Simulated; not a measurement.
# SbNiTb, PBE: a self-consistent calculation at fixed positions

Program: an electronic-structure code (development build), plane waves with its own PAW datasets. The cell is disordered. It was generated, and needn't be a real material.

## Input

Lengths are in Å, energies in eV and positions fractional. Keys for the starting density, mixing and convergence are left out.

```yaml
crystal:
  lattice:
    - [3.683699, 0.049285, -0.553981]
    - [0.596019, 4.391588, -0.290173]
    - [-0.356427, 0.680772, 4.471742]
  atoms:
    - { symbol: Sb, position: [0.36897, 0.34932, 0.519921] }
    - { symbol: Ni, position: [0.496959, 0.869519, 0.304757] }
    - { symbol: Tb, position: [0.927076, 0.645982, 0.906397] }
kpoints:
  mp_grid: { grid: [5, 4, 4], shift: [0.5, 0.5, 0.0] }
magnetization:
  spin_polarized: false
scf:
  occupations: { method: fermi_dirac }
  lower_state_search: "off"
hamiltonian:
  pseudopotentials: { kind: paw }
  xc: pbe
basis:
  ecutwfc: 420
```

## Result

- Free energy: -22263.5025 eV per cell, -7421.1675 eV per atom (its zero depends on the PAW datasets)
- Energy extrapolated to zero smearing: -22263.0851 eV per cell
- Valence electrons: 52
- k-points at the start of the run: 40
- Spin: not polarised

Electrons near each atom are the smooth valence density's integral over a sphere (radii in Å: Sb 1.40, Ni 1.38, Tb 1.40). The spheres may overlap, only waves up to 11 Å⁻¹ are summed, and the values aren't ionic charges.

| Atom | Electrons |
|---|---|
| Sb 1 | 13.30 |
| Ni 2 | 17.59 |
| Tb 3 | 16.96 |

Long-wave Fourier components of the smooth valence density, as its integral over the cell times exp(-iG·r), in electrons:

| h k l | d, Å | Re | Im |
|---|---|---|---|
| 0 0 1 | 4.396 | -4.49 | -5.24 |
| 0 1 0 | 4.360 | -4.91 | 13.8 |
| 1 0 0 | 3.575 | -9.85 | -1.95 |
| 0 1 1 | 3.285 | 1.26 | -1.68 |
| 1 0 -1 | 3.165 | 22.4 | -7.07 |
| 1 1 0 | 3.040 | -21.5 | 3.82 |
| 0 1 -1 | 2.935 | -8.99 | 24.5 |
| 1 1 -1 | 2.659 | 9.11 | -3.17 |
| 1 -1 0 | 2.552 | -3.08 | -1.94 |
| 1 0 1 | 2.499 | 14.6 | 25.0 |
| 1 -1 -1 | 2.474 | -19.8 | -18.0 |
| 1 1 1 | 2.368 | -14.5 | 2.22 |
| 0 0 2 | 2.198 | 0.85 | 13.6 |
| 0 2 0 | 2.180 | -5.06 | 8.87 |

This state isn't known to be the ground state.
